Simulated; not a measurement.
# Rh3Cr3As3, PBE: a self-consistent calculation at fixed positions

Program: an electronic-structure code (development build), plane waves with its own PAW datasets. The cell is disordered. It was generated, and needn't be a real material.

## Input

Lengths are in Å, energies in eV and positions fractional. Keys for the starting density, mixing and convergence are left out.

```yaml
crystal:
  lattice:
    - [5.229873, -0.134302, -0.376529]
    - [-0.436425, 4.359349, 0.855477]
    - [0.497193, 0.301588, 5.993635]
  atoms:
    - { symbol: Rh, position: [0.734188, 0.399327, 0.072024] }
    - { symbol: Rh, position: [0.917979, 0.386556, 0.497639] }
    - { symbol: Rh, position: [0.456978, 0.833131, 0.111242] }
    - { symbol: Cr, position: [0.4675, 0.268006, 0.694021] }
    - { symbol: Cr, position: [0.300708, 0.248363, 0.296477] }
    - { symbol: Cr, position: [0.913314, 0.817634, 0.715386] }
    - { symbol: As, position: [0.091671, 0.164445, 0.951227] }
    - { symbol: As, position: [0.876884, 0.921445, 0.297504] }
    - { symbol: As, position: [0.501688, 0.825358, 0.526302] }
kpoints:
  mp_grid: { grid: [4, 4, 3], shift: [0.5, 0.5, 0.0] }
magnetization:
  spin_polarized: false
scf:
  occupations: { method: fermi_dirac }
  lower_state_search: "off"
hamiltonian:
  pseudopotentials: { kind: paw }
  xc: pbe
basis:
  ecutwfc: 420
```

## Result

- Free energy: -43905.9730 eV per cell, -4878.4414 eV per atom (its zero depends on the PAW datasets)
- Energy extrapolated to zero smearing: -43905.7715 eV per cell
- Valence electrons: 138
- k-points at the start of the run: 24
- Spin: not polarised

Electrons near each atom are the smooth valence density's integral over a sphere (radii in Å: Rh 1.40, Cr 1.40, As 1.40). The spheres may overlap, only waves up to 11 Å⁻¹ are summed, and the values aren't ionic charges.

| Atom | Electrons |
|---|---|
| Rh 1 | 16.46 |
| Rh 2 | 16.44 |
| Rh 3 | 16.39 |
| Cr 4 | 13.51 |
| Cr 5 | 13.69 |
| Cr 6 | 13.52 |
| As 7 | 14.54 |
| As 8 | 14.81 |
| As 9 | 14.53 |

Long-wave Fourier components of the smooth valence density, as its integral over the cell times exp(-iG·r), in electrons:

| h k l | d, Å | Re | Im |
|---|---|---|---|
| 0 0 1 | 5.853 | -4.95 | -10.9 |
| 1 0 0 | 5.191 | -0.97 | 12.1 |
| 0 1 0 | 4.298 | 11.5 | -11.3 |
| 1 0 1 | 3.969 | -1.12 | 0.33 |
| 0 1 1 | 3.934 | 2.51 | -9.95 |
| 1 0 -1 | 3.804 | -0.47 | -7.12 |
| 1 -1 0 | 3.570 | 10.6 | -0.79 |
| 1 -1 -1 | 3.301 | -6.98 | -7.71 |
| 0 1 -1 | 3.131 | 1.56 | -2.97 |
| 1 1 0 | 3.101 | -12.3 | -16.8 |
| 1 1 1 | 2.992 | 2.66 | -13.1 |
| 0 0 2 | 2.926 | 5.01 | -15.0 |
| 1 -1 1 | 2.845 | 15.3 | -2.77 |
| 0 1 2 | 2.737 | -1.54 | 2.09 |

This state isn't known to be the ground state.
